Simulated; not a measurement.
# NaN2Ru, a composed functional: a self-consistent calculation at fixed positions

Program: an electronic-structure code (development build), plane waves with its own PAW datasets. The cell is a known structure type with other elements put in, then strained and with its atoms displaced. It was generated, and needn't be a real material.

## Input

Lengths are in Å, energies in eV and positions fractional. Keys for the starting density, mixing and convergence are left out.

```yaml
crystal:
  lattice:
    - [3.101228, -0.009789, 0.029948]
    - [-1.559092, 2.694275, -0.01121]
    - [0.055701, -1.785653, 5.197364]
  atoms:
    - { symbol: Na, position: [0.051174, 0.0364, 0.007826] }
    - { symbol: "N", position: [0.201461, 0.461329, 0.693435] }
    - { symbol: "N", position: [0.752892, 0.547419, 0.31747] }
    - { symbol: Ru, position: [0.490368, 0.987603, 0.507539] }
kpoints:
  mp_grid: { grid: [5, 5, 2], shift: [0, 0, 0] }
magnetization:
  spin_polarized: false
scf:
  occupations: { method: fermi_dirac }
hamiltonian:
  pseudopotentials: { kind: paw }
  xc:
    exchange: pbe
    correlation: pbe
    exx: [{ coeff: 0.183, omega: 0.923 }, { coeff: 0.112 }]
basis:
  ecutwfc: 420
```

## Result

The hybrid ran on the mesh above. Its free energy and density were then corrected to a 7×7×4 mesh, by adding the change that a PBE run showed between the two meshes.

- Free energy: -8132.3080 eV per cell, -2033.0770 eV per atom (its zero depends on the PAW datasets)
- Valence electrons: 35
- k-points at the start of the run: 26
- Spin: not polarised

Electrons near each atom are the smooth valence density's integral over a sphere (radii in Å: Na 1.40, N 1.02, Ru 1.40). The spheres may overlap, only waves up to 11 Å⁻¹ are summed, and the values aren't ionic charges.

| Atom | Electrons |
|---|---|
| Na 1 | 8.57 |
| N 2 | 4.92 |
| N 3 | 4.90 |
| Ru 4 | 15.76 |

Long-wave Fourier components of the smooth valence density, as its integral over the cell times exp(-iG·r), in electrons:

| h k l | d, Å | Re | Im |
|---|---|---|---|
| 0 0 1 | 5.199 | -8.61 | 0.35 |
| 0 1 -1 | 2.649 | -1.43 | -2.20 |
| 1 0 0 | 2.648 | -1.46 | -2.36 |
| 1 -1 0 | 2.648 | -1.50 | -0.30 |
| 0 0 2 | 2.600 | 10.1 | -1.10 |
| 1 -1 1 | 2.558 | 8.65 | -2.21 |
| 0 1 0 | 2.545 | 8.45 | -0.62 |
| 1 0 -1 | 2.520 | 8.34 | -1.81 |
| 1 0 1 | 2.227 | 16.3 | -1.54 |
| 0 1 -2 | 2.211 | 16.5 | 0.59 |
| 1 -1 -1 | 2.201 | 16.5 | 0.79 |
| 1 -1 2 | 2.054 | 1.97 | -0.07 |
| 0 1 1 | 2.040 | 1.80 | -1.84 |
| 1 0 -2 | 2.014 | 1.77 | -1.58 |

This state isn't known to be the ground state.
